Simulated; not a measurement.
# GeF2N2H4, PBE: a self-consistent calculation at fixed positions

Program: an electronic-structure code (development build), plane waves with its own PAW datasets. The cell is a known structure type with other elements put in, then strained and with its atoms displaced. It was generated, and needn't be a real material.

## Input

Lengths are in Å, energies in eV and positions fractional. Keys for the starting density, mixing and convergence are left out.

```yaml
crystal:
  lattice:
    - [-0.001283, 3.099512, 0.005951]
    - [5.100602, -1.551868, -0.03024]
    - [1.326944, -0.009428, -4.645071]
  atoms:
    - { symbol: Ge, position: [0.007911, 0.009552, 0.980775] }
    - { symbol: F, position: [0.881572, 0.763913, 0.757672] }
    - { symbol: F, position: [0.133971, 0.236814, 0.253043] }
    - { symbol: "N", position: [0.601422, 0.222067, 0.743255] }
    - { symbol: "N", position: [0.358229, 0.7523, 0.265467] }
    - { symbol: H, position: [0.607806, 0.219283, 0.56159] }
    - { symbol: H, position: [0.409953, 0.804848, 0.426439] }
    - { symbol: H, position: [0.687537, 0.405448, 0.793815] }
    - { symbol: H, position: [0.292176, 0.579015, 0.225909] }
kpoints:
  mp_grid: { grid: [6, 4, 4], shift: [0.0, 0.0, 0.5] }
magnetization:
  spin_polarized: false
scf:
  occupations: { method: fermi_dirac }
  lower_state_search: "off"
hamiltonian:
  pseudopotentials: { kind: paw }
  xc: pbe
basis:
  ecutwfc: 420
```

## Result

- Free energy: -6744.1226 eV per cell, -749.3470 eV per atom (its zero depends on the PAW datasets)
- Energy extrapolated to zero smearing: -6744.1226 eV per cell
- Valence electrons: 42
- k-points at the start of the run: 48
- Spin: not polarised

Electrons near each atom are the smooth valence density's integral over a sphere (radii in Å: Ge 1.40, F 0.96, N 1.02, H 0.66). The spheres may overlap, only waves up to 11 Å⁻¹ are summed, and the values aren't ionic charges.

| Atom | Electrons |
|---|---|
| Ge 1 | 13.43 |
| F 2 | 6.72 |
| F 3 | 6.70 |
| N 4 | 5.44 |
| N 5 | 5.41 |
| H 6 | 1.24 |
| H 7 | 1.22 |
| H 8 | 0.93 |
| H 9 | 1.07 |

Long-wave Fourier components of the smooth valence density, as its integral over the cell times exp(-iG·r), in electrons:

| h k l | d, Å | Re | Im |
|---|---|---|---|
| 0 1 0 | 4.896 | 12.7 | -0.64 |
| 0 0 1 | 4.638 | 9.91 | 1.23 |
| 0 1 1 | 3.967 | 7.40 | 1.51 |
| 0 1 -1 | 2.977 | 11.8 | -2.09 |
| 1 0 0 | 2.955 | 10.9 | -1.44 |
| 1 -1 0 | 2.955 | 11.5 | -0.55 |
| 1 -1 -1 | 2.598 | -1.81 | -1.21 |
| 1 0 1 | 2.589 | -2.68 | 0.80 |
| 0 2 1 | 2.469 | 8.50 | 0.15 |
| 0 2 0 | 2.448 | -7.13 | -1.71 |
| 1 0 -1 | 2.406 | 20.7 | -0.85 |
| 1 -1 1 | 2.398 | 19.9 | 0.68 |
| 0 1 2 | 2.368 | 6.17 | 1.50 |
| 0 0 2 | 2.319 | -6.87 | 2.99 |

This state isn't known to be the ground state.
